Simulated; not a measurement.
# TeH2Eu2, PBE: a self-consistent calculation at fixed positions

Program: an electronic-structure code (development build), plane waves with its own PAW datasets. The cell is a known structure type with other elements put in, then strained and with its atoms displaced. It was generated, and needn't be a real material.

## Input

Lengths are in Å, energies in eV and positions fractional. Keys for the starting density, mixing and convergence are left out.

```yaml
crystal:
  lattice:
    - [-0.005365, 3.910824, 0.017167]
    - [3.909147, -0.005365, 0.010639]
    - [1.93506, 1.925571, -6.139995]
  atoms:
    - { symbol: Te, position: [0.005784, 0.006353, 0.99897] }
    - { symbol: H, position: [0.235864, 0.755578, 0.498589] }
    - { symbol: H, position: [0.748288, 0.256606, 0.504325] }
    - { symbol: Eu, position: [0.34373, 0.358741, 0.321933] }
    - { symbol: Eu, position: [0.657648, 0.675607, 0.678314] }
kpoints:
  mp_grid: { grid: [5, 5, 3], shift: [0.0, 0.5, 0.5] }
magnetization:
  spin_polarized: false
scf:
  occupations: { method: fermi_dirac }
  lower_state_search: "off"
hamiltonian:
  pseudopotentials: { kind: paw }
  xc: pbe
basis:
  ecutwfc: 420
```

## Result

- Free energy: -24536.0908 eV per cell, -4907.2182 eV per atom (its zero depends on the PAW datasets)
- Energy extrapolated to zero smearing: -24535.2932 eV per cell
- Valence electrons: 52
- k-points at the start of the run: 38
- Spin: not polarised

Electrons near each atom are the smooth valence density's integral over a sphere (radii in Å: Te 1.40, H 0.66, Eu 1.40). The spheres may overlap, only waves up to 11 Å⁻¹ are summed, and the values aren't ionic charges.

| Atom | Electrons |
|---|---|
| Te 1 | 14.16 |
| H 2 | 0.71 |
| H 3 | 0.71 |
| Eu 4 | 14.82 |
| Eu 5 | 14.82 |

Long-wave Fourier components of the smooth valence density, as its integral over the cell times exp(-iG·r), in electrons:

| h k l | d, Å | Re | Im |
|---|---|---|---|
| 0 0 1 | 6.154 | -0.62 | 0.12 |
| 1 0 0 | 3.737 | -1.37 | -0.35 |
| 0 1 0 | 3.732 | -1.20 | 0.90 |
| 0 1 1 | 3.720 | -0.55 | 0.91 |
| 1 0 1 | 3.718 | -0.57 | -0.28 |
| 0 0 2 | 3.077 | -0.98 | 0.12 |
| 1 0 -1 | 2.843 | 27.1 | -0.45 |
| 0 1 -1 | 2.838 | 27.0 | -2.36 |
| 0 1 2 | 2.822 | 26.9 | -2.22 |
| 1 0 2 | 2.818 | 27.1 | -0.31 |
| 1 -1 0 | 2.769 | 25.1 | 1.76 |
| 1 1 1 | 2.761 | 24.9 | -2.63 |
| 1 1 0 | 2.529 | 2.74 | 0.15 |
| 1 -1 -1 | 2.527 | 2.29 | -0.61 |

This state isn't known to be the ground state.
